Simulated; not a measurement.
# Os2O6K2, LDA: a self-consistent calculation at fixed positions

Program: an electronic-structure code (development build), plane waves with its own PAW datasets. The cell is a known structure type with other elements put in, at an estimated volume. It was generated, and needn't be a real material.

## Input

Lengths are in Å, energies in eV and positions fractional. Keys for the starting density, mixing and convergence are left out.

```yaml
crystal:
  lattice:
    - [0.0, 3.90924843, 3.90924843]
    - [3.90924843, 0.0, 3.90924843]
    - [3.90924843, 3.90924843, 0.0]
  atoms:
    - { symbol: Os, position: [0.0, 0.0, 0.0], spin: 3.0 }
    - { symbol: Os, position: [0.5, 0.5, 0.5], spin: 3.0 }
    - { symbol: O, position: [0.75, 0.25, 0.25] }
    - { symbol: O, position: [0.25, 0.75, 0.75] }
    - { symbol: O, position: [0.25, 0.75, 0.25] }
    - { symbol: O, position: [0.75, 0.25, 0.75] }
    - { symbol: O, position: [0.25, 0.25, 0.75] }
    - { symbol: O, position: [0.75, 0.75, 0.25] }
    - { symbol: K, position: [0.25, 0.25, 0.25] }
    - { symbol: K, position: [0.75, 0.75, 0.75] }
kpoints:
  mp_grid: { grid: [4, 4, 4], shift: [0.0, 0.0, 0.0] }
magnetization:
  spin_polarized: true
scf:
  occupations: { method: fermi_dirac }
hamiltonian:
  pseudopotentials: { kind: paw }
  xc: lda
basis:
  ecutwfc: 420
```

## Result

- Free energy: -28559.6968 eV per cell, -2855.9697 eV per atom (its zero depends on the PAW datasets)
- Energy extrapolated to zero smearing: -28559.5734 eV per cell
- Valence electrons: 86
- k-points at the start of the run: 8
- Spin: collinear, with every site's spin moment under 0.01 μB

Electrons near each atom are the smooth valence density's integral over a sphere (radii in Å: Os 1.40, O 0.95, K 1.40). The spheres may overlap, only waves up to 11 Å⁻¹ are summed, and the values aren't ionic charges.

| Atom | Electrons |
|---|---|
| Os 1 | 15.53 |
| Os 2 | 15.53 |
| O 3 | 5.72 |
| O 4 | 5.72 |
| O 5 | 5.72 |
| O 6 | 5.72 |
| O 7 | 5.72 |
| O 8 | 5.72 |
| K 9 | 7.95 |
| K 10 | 7.95 |

Long-wave Fourier components of the smooth valence density, as its integral over the cell times exp(-iG·r), in electrons:

| h k l | d, Å | Re | Im |
|---|---|---|---|
| 0 1 1 | 3.909 | 19.6 | 0.00 |
| 1 0 1 | 3.909 | 19.6 | 0.00 |
| 1 1 0 | 3.909 | 19.6 | 0.00 |
| 0 1 -1 | 2.764 | 17.1 | 0.00 |
| 1 0 -1 | 2.764 | 17.1 | 0.00 |
| 1 1 2 | 2.764 | 17.1 | 0.00 |
| 1 2 1 | 2.764 | 17.1 | 0.00 |
| 1 -1 0 | 2.764 | 17.1 | 0.00 |
| 2 1 1 | 2.764 | 17.1 | 0.00 |
| 0 0 2 | 2.257 | -15.5 | 0.00 |
| 0 2 0 | 2.257 | -15.5 | 0.00 |
| 2 0 0 | 2.257 | -15.5 | 0.00 |
| 2 2 2 | 2.257 | -15.5 | 0.00 |
| 0 2 2 | 1.955 | 32.6 | 0.00 |

This state isn't known to be the ground state.
